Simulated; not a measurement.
# Ag6Te4Rb2, PBE: a self-consistent calculation at fixed positions

Program: an electronic-structure code (development build), plane waves with its own PAW datasets. The cell is a slab in vacuum. It was generated, and needn't be a real material.

## Input

Lengths are in Å, energies in eV and positions fractional. Keys for the starting density, mixing and convergence are left out.

```yaml
crystal:
  lattice:
    - [9.092076, 0.0, 0.0]
    - [3.653514, -8.316997, 0.0]
    - [0.0, 0.0, 20.42491709]
  atoms:
    - { symbol: Ag, position: [0.565287, 0.355832, 0.41691672] }
    - { symbol: Ag, position: [0.528395, 0.515684, 0.55539874] }
    - { symbol: Te, position: [0.843366, 0.899841, 0.59867764] }
    - { symbol: Te, position: [0.288677, 0.813151, 0.58283836] }
    - { symbol: Te, position: [0.334822, 0.265428, 0.53010404] }
    - { symbol: Te, position: [0.709786, 0.563987, 0.44453986] }
    - { symbol: Ag, position: [0.632622, 0.015258, 0.49123921] }
    - { symbol: Ag, position: [0.445911, 0.806633, 0.47402743] }
    - { symbol: Rb, position: [0.972068, 0.178948, 0.50503403] }
    - { symbol: Rb, position: [0.078035, 0.681582, 0.45511519] }
    - { symbol: Ag, position: [0.363116, 0.177323, 0.40132236] }
    - { symbol: Ag, position: [0.689932, 0.684654, 0.56945034] }
kpoints:
  mp_grid: { grid: [2, 2, 1], shift: [0.5, 0.0, 0.0] }
magnetization:
  spin_polarized: false
scf:
  occupations: { method: fermi_dirac }
hamiltonian:
  pseudopotentials: { kind: paw }
  xc: pbe
basis:
  ecutwfc: 420
```

## Result

- Free energy: -79996.6003 eV per cell, -6666.3834 eV per atom (its zero depends on the PAW datasets)
- Energy extrapolated to zero smearing: -79996.4892 eV per cell
- Valence electrons: 196
- k-points at the start of the run: 2
- Spin: not polarised

Electrons near each atom are the smooth valence density's integral over a sphere (radii in Å: Ag 1.40, Te 1.40, Rb 1.40). The spheres may overlap, only waves up to 11 Å⁻¹ are summed, and the values aren't ionic charges.

| Atom | Electrons |
|---|---|
| Ag 1 | 17.90 |
| Ag 2 | 18.01 |
| Te 3 | 14.01 |
| Te 4 | 14.06 |
| Te 5 | 14.01 |
| Te 6 | 14.15 |
| Ag 7 | 17.94 |
| Ag 8 | 18.11 |
| Rb 9 | 7.45 |
| Rb 10 | 7.44 |
| Ag 11 | 17.92 |
| Ag 12 | 18.04 |

Long-wave Fourier components of the smooth valence density, as its integral over the cell times exp(-iG·r), in electrons:

| h k l | d, Å | Re | Im |
|---|---|---|---|
| 0 0 1 | 20.425 | -178 | 2.62 |
| 0 0 2 | 10.213 | 130 | -4.46 |
| 1 0 0 | 8.324 | -73.3 | 17.9 |
| 0 1 0 | 8.317 | -1.25 | 16.7 |
| 1 0 1 | 7.709 | 61.1 | -6.01 |
| 1 0 -1 | 7.709 | 73.7 | -27.5 |
| 0 1 1 | 7.703 | -24.4 | -10.6 |
| 0 1 -1 | 7.703 | 27.6 | -20.7 |
| 1 1 0 | 7.610 | -5.92 | -6.49 |
| 1 1 1 | 7.131 | 8.85 | 15.1 |
| 1 1 -1 | 7.131 | 2.58 | 0.56 |
| 0 0 3 | 6.808 | -68.5 | 5.16 |
| 1 0 2 | 6.452 | -42.6 | -2.80 |
| 1 0 -2 | 6.452 | -60.4 | 29.7 |

This state isn't known to be the ground state.
